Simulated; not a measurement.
# PSc, BLYP: a self-consistent calculation at fixed positions

Program: an electronic-structure code (development build), plane waves with its own PAW datasets. The cell matches entry 2310238 of the Crystallography Open Database, at 1.042 times its volume per atom.

## Input

Lengths are in Å, energies in eV and positions fractional. Keys for the starting density, mixing and convergence are left out.

```yaml
crystal:
  lattice:
    - [0.0, 2.69221782, 2.69221782]
    - [2.69221782, 0.0, 2.69221782]
    - [2.69221782, 2.69221782, 0.0]
  atoms:
    - { symbol: P, position: [0.5, 0.5, 0.5] }
    - { symbol: Sc, position: [0.0, 0.0, 0.0] }
kpoints:
  mp_grid: { grid: [6, 6, 6], shift: [0.0, 0.0, 0.0] }
magnetization:
  spin_polarized: false
scf:
  occupations: { method: gaussian, width: 0.1474 }
hamiltonian:
  pseudopotentials: { kind: paw }
  xc: blyp
basis:
  ecutwfc: 420
```

## Result

- Free energy: -2904.5963 eV per cell, -1452.2982 eV per atom (its zero depends on the PAW datasets)
- Energy extrapolated to zero smearing: -2904.5946 eV per cell
- Valence electrons: 16
- k-points at the start of the run: 16
- Spin: not polarised

Electrons near each atom are the smooth valence density's integral over a sphere (radii in Å: P 1.39, Sc 1.40). The spheres may overlap, only waves up to 11 Å⁻¹ are summed, and the values aren't ionic charges.

| Atom | Electrons |
|---|---|
| P 1 | 4.67 |
| Sc 2 | 9.55 |

Long-wave Fourier components of the smooth valence density, as its integral over the cell times exp(-iG·r), in electrons:

| h k l | d, Å | Re | Im |
|---|---|---|---|
| 0 1 0 | 3.109 | 4.47 | 0.00 |
| 1 0 0 | 3.109 | 4.47 | 0.00 |
| 1 1 1 | 3.109 | 4.47 | 0.00 |
| 0 0 1 | 3.109 | 4.47 | 0.00 |
| 0 1 1 | 2.692 | 7.15 | 0.00 |
| 1 0 1 | 2.692 | 7.15 | 0.00 |
| 1 1 0 | 2.692 | 7.15 | 0.00 |
| 1 1 2 | 1.904 | 3.97 | 0.00 |
| 1 2 1 | 1.904 | 3.97 | 0.00 |
| 1 -1 0 | 1.904 | 3.97 | 0.00 |
| 2 1 1 | 1.904 | 3.97 | 0.00 |
| 0 1 -1 | 1.904 | 3.97 | 0.00 |
| 1 0 -1 | 1.904 | 3.97 | 0.00 |
| 0 2 1 | 1.623 | 3.03 | 0.00 |

This state isn't known to be the ground state.
